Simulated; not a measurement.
# Se6B4, PBE: a self-consistent calculation at fixed positions

Program: an electronic-structure code (development build), plane waves with its own PAW datasets. The cell is a known structure type with other elements put in, at an estimated volume. It was generated, and needn't be a real material.

## Input

Lengths are in Å, energies in eV and positions fractional. Keys for the starting density, mixing and convergence are left out.

```yaml
crystal:
  lattice:
    - [0.0, 6.414373, 0.0]
    - [5.566113, -3.207186, 0.0]
    - [3.603696, 0.0, -5.973926]
  atoms:
    - { symbol: Se, position: [0.75, 0.3334, 0.0] }
    - { symbol: Se, position: [0.5834, 0.3334, 0.5] }
    - { symbol: Se, position: [0.0833, 0.0, 0.0] }
    - { symbol: Se, position: [0.9167, 0.0, 0.5] }
    - { symbol: Se, position: [0.4166, 0.6666, 0.0] }
    - { symbol: Se, position: [0.25, 0.6666, 0.5] }
    - { symbol: B, position: [0.4583, 0.0832, 0.875] }
    - { symbol: B, position: [0.6249, 0.0832, 0.375] }
    - { symbol: B, position: [0.125, 0.4166, 0.875] }
    - { symbol: B, position: [0.2916, 0.4166, 0.375] }
kpoints:
  mp_grid: { grid: [4, 4, 3], shift: [0.0, 0.5, 0.0] }
magnetization:
  spin_polarized: false
scf:
  occupations: { method: fermi_dirac }
  lower_state_search: "off"
hamiltonian:
  pseudopotentials: { kind: paw }
  xc: pbe
basis:
  ecutwfc: 420
```

## Result

- Free energy: -33435.9474 eV per cell, -3343.5947 eV per atom (its zero depends on the PAW datasets)
- Energy extrapolated to zero smearing: -33435.9417 eV per cell
- Valence electrons: 108
- k-points at the start of the run: 16
- Spin: not polarised

Electrons near each atom are the smooth valence density's integral over a sphere (radii in Å: Se 1.40, B 1.15). The spheres may overlap, only waves up to 11 Å⁻¹ are summed, and the values aren't ionic charges.

| Atom | Electrons |
|---|---|
| Se 1 | 14.99 |
| Se 2 | 14.99 |
| Se 3 | 14.92 |
| Se 4 | 14.92 |
| Se 5 | 14.98 |
| Se 6 | 14.98 |
| B 7 | 2.44 |
| B 8 | 2.44 |
| B 9 | 2.44 |
| B 10 | 2.44 |

Long-wave Fourier components of the smooth valence density, as its integral over the cell times exp(-iG·r), in electrons:

| h k l | d, Å | Re | Im |
|---|---|---|---|
| 1 0 0 | 5.322 | -2.42 | -2.71 |
| 1 -1 0 | 5.322 | -2.42 | 2.71 |
| 0 1 0 | 4.766 | 0.29 | -4.10 |
| 1 0 1 | 4.704 | 1.96 | -0.16 |
| 1 -1 -1 | 4.704 | -1.96 | -0.16 |
| 1 0 -1 | 3.503 | 0.01 | -1.56 |
| 1 -1 1 | 3.503 | -0.01 | -1.56 |
| 0 1 2 | 3.460 | 2.86 | -0.05 |
| 1 1 1 | 3.212 | -0.02 | -36.8 |
| 1 -2 -1 | 3.212 | 0.02 | -36.8 |
| 2 -1 0 | 3.207 | 36.7 | 0.00 |
| 1 0 2 | 3.000 | 1.31 | -1.40 |
| 1 -1 -2 | 3.000 | 1.31 | 1.40 |
| 0 0 2 | 2.987 | 64.8 | 5.18 |

This state isn't known to be the ground state.
